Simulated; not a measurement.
# Pa2O4, PBE: a self-consistent calculation at fixed positions

Program: an electronic-structure code (development build), plane waves with its own PAW datasets. The cell is strained, with displaced atoms. It was generated, and needn't be a real material.

## Input

Lengths are in Å, energies in eV and positions fractional. Keys for the starting density, mixing and convergence are left out.

```yaml
crystal:
  lattice:
    - [-2.839206, 0.067171, 2.702291]
    - [2.850358, 0.151656, 2.713442]
    - [0.084485, 5.552961, 0.218827]
  atoms:
    - { symbol: Pa, position: [0.079923, 0.998834, 0.992304] }
    - { symbol: Pa, position: [0.595511, 0.562985, 0.516878] }
    - { symbol: O, position: [0.016538, 0.58762, 0.239084] }
    - { symbol: O, position: [0.472482, 0.013505, 0.746286] }
    - { symbol: O, position: [0.98111, 0.447336, 0.748555] }
    - { symbol: O, position: [0.456444, 0.949542, 0.225709] }
kpoints:
  mp_grid: { grid: [5, 5, 3], shift: [0.5, 0.5, 0.0] }
magnetization:
  spin_polarized: false
scf:
  occupations: { method: methfessel_paxton, width: 0.0797 }
  lower_state_search: "off"
hamiltonian:
  pseudopotentials: { kind: paw }
  xc: pbe
basis:
  ecutwfc: 420
```

## Result

- Free energy: -29573.6312 eV per cell, -4928.9385 eV per atom (its zero depends on the PAW datasets)
- Energy extrapolated to zero smearing: -29573.6306 eV per cell
- Valence electrons: 50
- k-points at the start of the run: 38
- Spin: not polarised

Electrons near each atom are the smooth valence density's integral over a sphere (radii in Å: Pa 1.40, O 0.95). The spheres may overlap, only waves up to 11 Å⁻¹ are summed, and the values aren't ionic charges.

| Atom | Electrons |
|---|---|
| Pa 1 | 10.32 |
| Pa 2 | 9.96 |
| O 3 | 5.81 |
| O 4 | 5.83 |
| O 5 | 5.81 |
| O 6 | 5.82 |

Long-wave Fourier components of the smooth valence density, as the integral over the cell of the density times exp(-iG·r), in electrons:

| h k l | d, Å | Re | Im |
|---|---|---|---|
| 0 0 1 | 5.538 | 1.08 | 1.48 |
| 0 1 0 | 3.922 | 1.38 | 4.90 |
| 1 0 0 | 3.913 | 0.61 | -1.58 |
| 0 1 1 | 3.326 | 16.8 | -2.17 |
| 1 0 1 | 3.253 | 7.20 | -6.36 |
| 1 0 -1 | 3.141 | 10.0 | -5.24 |
| 0 1 -1 | 3.088 | 4.43 | -1.05 |
| 1 -1 0 | 2.844 | -8.73 | -4.93 |
| 0 0 2 | 2.769 | -8.73 | -2.66 |
| 1 1 0 | 2.701 | -9.15 | -7.17 |
| 1 -1 -1 | 2.561 | 0.11 | -1.39 |
| 1 1 1 | 2.508 | 3.18 | 0.32 |
| 1 -1 1 | 2.500 | -2.29 | -0.79 |
| 1 1 -1 | 2.355 | -2.11 | 1.65 |

This state isn't known to be the ground state.
